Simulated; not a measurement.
# FeF6Rb2Na, r2SCANh: a self-consistent calculation at fixed positions

Program: an electronic-structure code (development build), plane waves with its own PAW datasets. The cell is strained, with displaced atoms. It was generated, and needn't be a real material.

## Input

Lengths are in Å, energies in eV and positions fractional. Keys for the starting density, mixing and convergence are left out.

```yaml
crystal:
  lattice:
    - [-0.035452, 4.140443, 4.237857]
    - [4.355517, -0.078447, 4.280852]
    - [4.323807, 4.151728, -0.046737]
  atoms:
    - { symbol: Fe, position: [0.001731, 0.977536, 0.023595] }
    - { symbol: F, position: [0.782283, 0.2278, 0.22302] }
    - { symbol: F, position: [0.248214, 0.74438, 0.249825] }
    - { symbol: F, position: [0.204259, 0.793882, 0.755385] }
    - { symbol: F, position: [0.703832, 0.211071, 0.844637] }
    - { symbol: F, position: [0.234059, 0.263431, 0.733019] }
    - { symbol: F, position: [0.774391, 0.747289, 0.226688] }
    - { symbol: Rb, position: [0.223739, 0.271282, 0.286157] }
    - { symbol: Rb, position: [0.76531, 0.741952, 0.747576] }
    - { symbol: Na, position: [0.521936, 0.502358, 0.506097] }
kpoints:
  mp_grid: { grid: [2, 2, 2], shift: [0, 0, 0] }
magnetization:
  spin_polarized: false
scf:
  occupations: { method: gaussian, width: 0.0292 }
hamiltonian:
  pseudopotentials: { kind: paw }
  xc: r2scanh
basis:
  ecutwfc: 500
```

## Result

The hybrid ran on the mesh above. Its free energy and density were then corrected to a 4×4×4 mesh, by adding the change that an r2SCAN run showed between the two meshes.

- Free energy: -17394.8033 eV per cell, -1739.4803 eV per atom (its zero depends on the PAW datasets)
- Valence electrons: 85
- k-points at the start of the run: 8
- Spin: not polarised

Electrons near each atom are the smooth valence density's integral over a sphere (radii in Å: Fe 1.40, F 0.96, Rb 1.40, Na 1.40). The spheres may overlap, only waves up to 11 Å⁻¹ are summed, and the values aren't ionic charges.

| Atom | Electrons |
|---|---|
| Fe 1 | 15.62 |
| F 2 | 6.71 |
| F 3 | 6.71 |
| F 4 | 6.71 |
| F 5 | 6.71 |
| F 6 | 6.70 |
| F 7 | 6.73 |
| Rb 8 | 7.48 |
| Rb 9 | 7.47 |
| Na 10 | 8.46 |

Long-wave Fourier components of the smooth valence density, as its integral over the cell times exp(-iG·r), in electrons:

| h k l | d, Å | Re | Im |
|---|---|---|---|
| 0 1 0 | 4.994 | 7.86 | 2.02 |
| 0 0 1 | 4.945 | 9.36 | -2.48 |
| 1 0 0 | 4.926 | 10.5 | 0.75 |
| 1 1 1 | 4.872 | 9.21 | 1.16 |
| 0 1 1 | 4.357 | 21.9 | 0.45 |
| 1 1 0 | 4.282 | 20.2 | 4.62 |
| 1 0 1 | 4.184 | 21.0 | 1.94 |
| 1 0 -1 | 3.056 | 13.7 | 8.42 |
| 1 2 1 | 3.052 | 15.2 | 0.13 |
| 1 -1 0 | 3.042 | 15.9 | -3.04 |
| 0 1 -1 | 3.025 | 16.5 | -0.14 |
| 1 1 2 | 2.994 | 15.6 | -1.10 |
| 2 1 1 | 2.961 | 14.6 | -4.19 |
| 0 2 1 | 2.629 | -1.20 | 1.72 |

This state isn't known to be the ground state.
